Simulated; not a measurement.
# HgAs2O6, PBE: a self-consistent calculation at fixed positions

Program: an electronic-structure code (development build), plane waves with its own PAW datasets. The cell is strained, with displaced atoms. It was generated, and needn't be a real material.

## Input

Lengths are in Å, energies in eV and positions fractional. Keys for the starting density, mixing and convergence are left out.

```yaml
crystal:
  lattice:
    - [4.996423, -0.099521, 0.059977]
    - [-2.584399, 4.138491, 0.077682]
    - [0.061648, 0.12779, 5.009402]
  atoms:
    - { symbol: Hg, position: [0.000185, 0.996496, 0.006178] }
    - { symbol: As, position: [0.332866, 0.667979, 0.502189] }
    - { symbol: As, position: [0.660115, 0.33297, 0.502017] }
    - { symbol: O, position: [0.379454, 0.008818, 0.295224] }
    - { symbol: O, position: [0.000299, 0.374294, 0.298202] }
    - { symbol: O, position: [0.631677, 0.621998, 0.297904] }
    - { symbol: O, position: [0.006264, 0.624903, 0.702714] }
    - { symbol: O, position: [0.621678, 0.997431, 0.704031] }
    - { symbol: O, position: [0.375101, 0.374855, 0.694003] }
kpoints:
  mp_grid: { grid: [4, 5, 4], shift: [0.0, 0.5, 0.5] }
magnetization:
  spin_polarized: false
scf:
  occupations: { method: fermi_dirac }
  lower_state_search: "off"
hamiltonian:
  pseudopotentials: { kind: paw }
  xc: pbe
basis:
  ecutwfc: 420
```

## Result

- Free energy: -26923.8058 eV per cell, -2991.5340 eV per atom (its zero depends on the PAW datasets)
- Energy extrapolated to zero smearing: -26923.8057 eV per cell
- Valence electrons: 86
- k-points at the start of the run: 40
- Spin: not polarised

Electrons near each atom are the smooth valence density's integral over a sphere (radii in Å: Hg 1.40, As 1.40, O 0.95). The spheres may overlap, only waves up to 11 Å⁻¹ are summed, and the values aren't ionic charges.

| Atom | Electrons |
|---|---|
| Hg 1 | 18.41 |
| As 2 | 16.25 |
| As 3 | 16.38 |
| O 4 | 5.80 |
| O 5 | 5.76 |
| O 6 | 5.80 |
| O 7 | 5.78 |
| O 8 | 5.80 |
| O 9 | 5.83 |

Long-wave Fourier components of the smooth valence density, as the integral over the cell of the density times exp(-iG·r), in electrons:

| h k l | d, Å | Re | Im |
|---|---|---|---|
| 0 0 1 | 5.003 | -18.0 | -0.41 |
| 1 -1 0 | 4.341 | -0.33 | -0.92 |
| 1 0 0 | 4.182 | -0.90 | -0.32 |
| 0 1 0 | 4.082 | -0.49 | 0.07 |
| 1 0 1 | 3.288 | 25.6 | -0.34 |
| 1 -1 -1 | 3.288 | 24.7 | 0.94 |
| 1 -1 1 | 3.270 | 23.6 | -0.98 |
| 0 1 1 | 3.248 | 24.3 | -0.03 |
| 1 0 -1 | 3.134 | 24.1 | 1.05 |
| 0 1 -1 | 3.084 | 24.4 | 1.02 |
| 0 0 2 | 2.502 | 8.91 | -1.58 |
| 2 -1 0 | 2.496 | 16.9 | 1.08 |
| 1 -2 0 | 2.433 | 16.5 | 0.07 |
| 1 1 0 | 2.348 | 15.7 | 0.75 |

This state isn't known to be the ground state.
